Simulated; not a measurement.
# N4Al8C3, a composed functional: a self-consistent calculation at fixed positions

Program: an electronic-structure code (development build), plane waves with its own PAW datasets. The cell matches entry 1536212 of the Crystallography Open Database, at 1.014 times its volume per atom.

## Input

Lengths are in Å, energies in eV and positions fractional. Keys for the starting density, mixing and convergence are left out.

```yaml
crystal:
  lattice:
    - [1.61298873, 0.93126364, 18.44228319]
    - [-1.61298873, 0.93126364, 18.44228319]
    - [0.0, -1.86251723, 18.44228319]
  atoms:
    - { symbol: "N", position: [0.0992, 0.0992, 0.0992] }
    - { symbol: "N", position: [0.9008, 0.9008, 0.9008] }
    - { symbol: Al, position: [0.1502, 0.1502, 0.1502] }
    - { symbol: Al, position: [0.8498, 0.8498, 0.8498] }
    - { symbol: "N", position: [0.7212, 0.7212, 0.7212] }
    - { symbol: "N", position: [0.2788, 0.2788, 0.2788] }
    - { symbol: Al, position: [0.776, 0.776, 0.776] }
    - { symbol: Al, position: [0.224, 0.224, 0.224] }
    - { symbol: C, position: [0.8117, 0.8117, 0.8117] }
    - { symbol: C, position: [0.1883, 0.1883, 0.1883] }
    - { symbol: Al, position: [0.6851, 0.6851, 0.6851] }
    - { symbol: Al, position: [0.3149, 0.3149, 0.3149] }
    - { symbol: Al, position: [0.0634, 0.0634, 0.0634] }
    - { symbol: Al, position: [0.9366, 0.9366, 0.9366] }
    - { symbol: C, position: [0.0, 0.0, 0.0] }
kpoints:
  mp_grid: { grid: [6, 6, 6], shift: [0.5, 0.5, 0.5] }
magnetization:
  spin_polarized: false
scf:
  occupations: { method: fermi_dirac }
  lower_state_search: "off"
hamiltonian:
  pseudopotentials: { kind: paw }
  xc: { exchange: slater, correlation: lda }
basis:
  ecutwfc: 420
```

## Result

- Free energy: -6338.3527 eV per cell, -422.5568 eV per atom (its zero depends on the PAW datasets)
- Energy extrapolated to zero smearing: -6338.3102 eV per cell
- Valence electrons: 56
- k-points at the start of the run: 28
- Spin: not polarised

Electrons near each atom are the smooth valence density's integral over a sphere (radii in Å: N 1.02, Al 1.40, C 1.06). The spheres may overlap, only waves up to 11 Å⁻¹ are summed, and the values aren't ionic charges.

| Atom | Electrons |
|---|---|
| N 1 | 5.03 |
| N 2 | 5.03 |
| Al 3 | 3.49 |
| Al 4 | 3.49 |
| N 5 | 5.03 |
| N 6 | 5.03 |
| Al 7 | 3.09 |
| Al 8 | 3.09 |
| C 9 | 4.22 |
| C 10 | 4.22 |
| Al 11 | 2.65 |
| Al 12 | 2.65 |
| Al 13 | 3.10 |
| Al 14 | 3.10 |
| C 15 | 3.93 |

Long-wave Fourier components of the smooth valence density, as its integral over the cell times exp(-iG·r), in electrons:

| h k l | d, Å | Re | Im |
|---|---|---|---|
| 1 1 1 | 18.442 | -1.87 | 0.00 |
| 2 2 2 | 9.221 | -1.88 | 0.00 |
| 3 3 3 | 6.147 | -0.84 | 0.00 |
| 4 4 4 | 4.611 | 1.84 | 0.00 |
| 5 5 5 | 3.688 | 1.34 | 0.00 |
| 6 6 6 | 3.074 | 8.01 | 0.00 |
| 0 1 0 | 2.790 | 9.26 | 0.00 |
| 1 0 0 | 2.790 | 9.26 | 0.00 |
| 0 0 1 | 2.790 | 9.26 | 0.00 |
| 0 1 1 | 2.780 | -6.09 | 0.00 |
| 1 0 1 | 2.780 | -6.09 | 0.00 |
| 1 1 0 | 2.780 | -6.09 | 0.00 |
| 1 2 1 | 2.739 | 1.90 | 0.00 |
| 2 1 1 | 2.739 | 1.90 | 0.00 |

This state isn't known to be the ground state.
